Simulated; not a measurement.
# O8Cd4Sn2, r2SCAN: a self-consistent calculation at fixed positions

Program: an electronic-structure code (development build), plane waves with its own PAW datasets. The cell is strained, with displaced atoms. It was generated, and needn't be a real material.

## Input

Lengths are in Å, energies in eV and positions fractional. Keys for the starting density, mixing and convergence are left out.

```yaml
crystal:
  lattice:
    - [5.598711, -0.012002, -0.013328]
    - [-0.021399, 9.960895, -0.028764]
    - [-0.007673, -0.009289, 3.226074]
  atoms:
    - { symbol: O, position: [0.391101, 0.323783, 0.985923] }
    - { symbol: O, position: [0.662624, 0.680885, 0.000644] }
    - { symbol: O, position: [0.855917, 0.18884, 0.010475] }
    - { symbol: O, position: [0.128319, 0.814505, 0.022643] }
    - { symbol: Cd, position: [0.045854, 0.338059, 0.490767] }
    - { symbol: Cd, position: [0.94887, 0.663025, 0.481511] }
    - { symbol: Cd, position: [0.555157, 0.169277, 0.50109] }
    - { symbol: Cd, position: [0.424495, 0.825843, 0.501037] }
    - { symbol: Sn, position: [0.014831, 0.002895, 0.970196] }
    - { symbol: Sn, position: [0.518166, 0.508497, 0.019552] }
    - { symbol: O, position: [0.204299, 0.055456, 0.505035] }
    - { symbol: O, position: [0.801248, 0.957342, 0.430067] }
    - { symbol: O, position: [0.701333, 0.452568, 0.55183] }
    - { symbol: O, position: [0.313226, 0.539211, 0.506504] }
kpoints:
  mp_grid: { grid: [3, 2, 6], shift: [0.5, 0.0, 0.0] }
magnetization:
  spin_polarized: false
scf:
  occupations: { method: fermi_dirac, width: 0.0922 }
  lower_state_search: "off"
hamiltonian:
  pseudopotentials: { kind: paw }
  xc: r2scan
basis:
  ecutwfc: 500
```

## Result

- Free energy: -49696.6229 eV per cell, -3549.7588 eV per atom (its zero depends on the PAW datasets)
- Energy extrapolated to zero smearing: -49696.6226 eV per cell
- Valence electrons: 156
- k-points at the start of the run: 20
- Spin: not polarised

Electrons near each atom are the smooth valence density's integral over a sphere (radii in Å: O 0.95, Cd 1.40, Sn 1.40). The spheres may overlap, only waves up to 11 Å⁻¹ are summed, and the values aren't ionic charges.

| Atom | Electrons |
|---|---|
| O 1 | 5.69 |
| O 2 | 5.76 |
| O 3 | 5.68 |
| O 4 | 5.72 |
| Cd 5 | 18.55 |
| Cd 6 | 18.63 |
| Cd 7 | 18.61 |
| Cd 8 | 18.54 |
| Sn 9 | 13.01 |
| Sn 10 | 13.36 |
| O 11 | 5.80 |
| O 12 | 5.74 |
| O 13 | 5.83 |
| O 14 | 5.79 |

Long-wave Fourier components of the smooth valence density, as the integral over the cell of the density times exp(-iG·r), in electrons:

| h k l | d, Å | Re | Im |
|---|---|---|---|
| 0 1 0 | 9.961 | -2.63 | 0.02 |
| 1 0 0 | 5.599 | 0.93 | 0.54 |
| 0 2 0 | 4.980 | -8.67 | -1.87 |
| 1 -1 0 | 4.889 | 0.00 | -4.72 |
| 1 1 0 | 4.872 | 5.98 | -2.37 |
| 1 -2 0 | 3.729 | -17.9 | -0.90 |
| 1 2 0 | 3.713 | 20.2 | 1.52 |
| 0 3 0 | 3.320 | -0.17 | -1.98 |
| 0 0 1 | 3.226 | -38.8 | -2.46 |
| 0 1 -1 | 3.074 | -1.38 | 0.79 |
| 0 1 1 | 3.064 | 3.49 | 0.65 |
| 1 -3 0 | 2.861 | 60.1 | 3.12 |
| 1 3 0 | 2.850 | 52.9 | 1.07 |
| 1 0 -1 | 2.801 | -1.78 | 4.91 |

This state isn't known to be the ground state.
